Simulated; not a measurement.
# O8P2Sc2, a composed functional: a self-consistent calculation at fixed positions

Program: an electronic-structure code (development build), plane waves with its own PAW datasets. The cell matches entry 2310638 of the Crystallography Open Database, at 1.019 times its volume per atom.

## Input

Lengths are in Å, energies in eV and positions fractional. Keys for the starting density, mixing and convergence are left out.

```yaml
crystal:
  lattice:
    - [-3.30935, 3.30935, 2.91593]
    - [3.30935, -3.30935, 2.91593]
    - [3.30935, 3.30935, -2.91593]
  atoms:
    - { symbol: O, position: [0.539, 0.345, 0.194] }
    - { symbol: O, position: [0.095, 0.401, 0.306] }
    - { symbol: O, position: [0.151, 0.345, 0.806] }
    - { symbol: O, position: [0.095, 0.789, 0.694] }
    - { symbol: O, position: [0.211, 0.905, 0.306] }
    - { symbol: O, position: [0.655, 0.461, 0.806] }
    - { symbol: O, position: [0.599, 0.905, 0.694] }
    - { symbol: O, position: [0.655, 0.849, 0.194] }
    - { symbol: P, position: [0.5, 0.5, 0.0] }
    - { symbol: P, position: [0.25, 0.75, 0.5] }
    - { symbol: Sc, position: [0.0, 0.0, 0.0] }
    - { symbol: Sc, position: [0.75, 0.25, 0.5] }
kpoints:
  mp_grid: { grid: [4, 4, 4], shift: [0.5, 0.5, 0.5] }
magnetization:
  spin_polarized: false
scf:
  occupations: { method: fermi_dirac }
  lower_state_search: "off"
hamiltonian:
  pseudopotentials: { kind: paw }
  xc: { exchange: { slater: 0.58, pbe: 0.42 }, correlation: pbe }
basis:
  ecutwfc: 420
```

## Result

- Free energy: -10112.2352 eV per cell, -842.6863 eV per atom (its zero depends on the PAW datasets)
- Energy extrapolated to zero smearing: -10112.2352 eV per cell
- Valence electrons: 80
- k-points at the start of the run: 11
- Spin: not polarised

Electrons near each atom are the smooth valence density's integral over a sphere (radii in Å: O 0.95, P 1.39, Sc 1.40). The spheres may overlap, only waves up to 11 Å⁻¹ are summed, and the values aren't ionic charges.

| Atom | Electrons |
|---|---|
| O 1 | 5.85 |
| O 2 | 5.85 |
| O 3 | 5.85 |
| O 4 | 5.85 |
| O 5 | 5.85 |
| O 6 | 5.85 |
| O 7 | 5.85 |
| O 8 | 5.85 |
| P 9 | 9.16 |
| P 10 | 9.16 |
| Sc 11 | 9.80 |
| Sc 12 | 9.80 |

Long-wave Fourier components of the smooth valence density, as its integral over the cell times exp(-iG·r), in electrons:

| h k l | d, Å | Re | Im |
|---|---|---|---|
| 0 1 0 | 4.376 | 2.96 | -2.96 |
| 0 1 -1 | 4.376 | 2.96 | 2.96 |
| 1 0 0 | 4.376 | 2.96 | 2.96 |
| 1 0 -1 | 4.376 | 2.96 | -2.96 |
| 1 -1 -1 | 3.309 | 21.4 | 0.00 |
| 1 -1 1 | 3.309 | 21.4 | 0.00 |
| 1 -2 0 | 2.639 | -1.08 | 1.08 |
| 2 -1 -1 | 2.639 | -1.08 | -1.08 |
| 0 1 1 | 2.639 | -1.08 | -1.08 |
| 0 1 -2 | 2.639 | -1.08 | 1.08 |
| 1 0 1 | 2.639 | -1.08 | 1.08 |
| 1 0 -2 | 2.639 | -1.08 | -1.08 |
| 1 -2 1 | 2.639 | -1.08 | -1.08 |
| 2 -1 0 | 2.639 | -1.08 | 1.08 |

This state isn't known to be the ground state.
